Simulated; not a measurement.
# Sb2Cd2Br2S4, PBE: a self-consistent calculation at fixed positions

Program: an electronic-structure code (development build), plane waves with its own PAW datasets. The cell is strained, with displaced atoms. It was generated, and needn't be a real material.

## Input

Lengths are in Å, energies in eV and positions fractional. Keys for the starting density, mixing and convergence are left out.

```yaml
crystal:
  lattice:
    - [0.011147, 3.958236, -0.053747]
    - [6.255264, -1.960775, 0.011675]
    - [0.203822, 0.132597, -9.655531]
  atoms:
    - { symbol: Sb, position: [0.364793, 0.583202, 0.316676] }
    - { symbol: Sb, position: [0.723226, 0.447169, 0.696495] }
    - { symbol: Cd, position: [0.019861, 0.02104, 0.976216] }
    - { symbol: Cd, position: [0.995414, 0.038099, 0.495486] }
    - { symbol: Br, position: [0.272525, 0.734089, 0.934493] }
    - { symbol: Br, position: [0.564217, 0.292691, 0.078499] }
    - { symbol: S, position: [0.313304, 0.722725, 0.554637] }
    - { symbol: S, position: [0.652538, 0.288017, 0.453377] }
    - { symbol: S, position: [0.9022, 0.826079, 0.248451] }
    - { symbol: S, position: [0.092753, 0.147838, 0.710472] }
kpoints:
  mp_grid: { grid: [5, 3, 2], shift: [0.0, 0.5, 0.0] }
magnetization:
  spin_polarized: false
scf:
  occupations: { method: fermi_dirac }
  lower_state_search: "off"
hamiltonian:
  pseudopotentials: { kind: paw }
  xc: pbe
basis:
  ecutwfc: 420
```

## Result

- Free energy: -38655.7393 eV per cell, -3865.5739 eV per atom (its zero depends on the PAW datasets)
- Energy extrapolated to zero smearing: -38655.7390 eV per cell
- Valence electrons: 108
- k-points at the start of the run: 16
- Spin: not polarised

Electrons near each atom are the smooth valence density's integral over a sphere (radii in Å: Sb 1.40, Cd 1.40, Br 1.40, S 1.32). The spheres may overlap, only waves up to 11 Å⁻¹ are summed, and the values aren't ionic charges.

| Atom | Electrons |
|---|---|
| Sb 1 | 13.04 |
| Sb 2 | 12.83 |
| Cd 3 | 18.72 |
| Cd 4 | 18.94 |
| Br 5 | 6.16 |
| Br 6 | 6.09 |
| S 7 | 5.30 |
| S 8 | 5.38 |
| S 9 | 5.37 |
| S 10 | 5.46 |

Long-wave Fourier components of the smooth valence density, as the integral over the cell of the density times exp(-iG·r), in electrons:

| h k l | d, Å | Re | Im |
|---|---|---|---|
| 0 0 1 | 9.652 | -10.8 | 2.31 |
| 0 1 0 | 6.259 | 13.1 | -3.70 |
| 0 1 1 | 5.309 | 17.4 | 3.95 |
| 0 1 -1 | 5.196 | -2.17 | 0.03 |
| 0 0 2 | 4.826 | 20.8 | 4.26 |
| 0 1 2 | 3.866 | 29.0 | -2.49 |
| 0 1 -2 | 3.779 | 45.7 | -10.8 |
| 1 0 0 | 3.779 | 20.1 | -1.77 |
| 1 -1 0 | 3.768 | 27.0 | -0.09 |
| 1 0 1 | 3.559 | -6.23 | 3.86 |
| 1 -1 1 | 3.532 | 12.5 | -9.52 |
| 1 -1 -1 | 3.487 | -11.7 | -3.64 |
| 1 0 -1 | 3.480 | 9.80 | -11.3 |
| 0 0 3 | 3.217 | 15.2 | 3.73 |

This state isn't known to be the ground state.
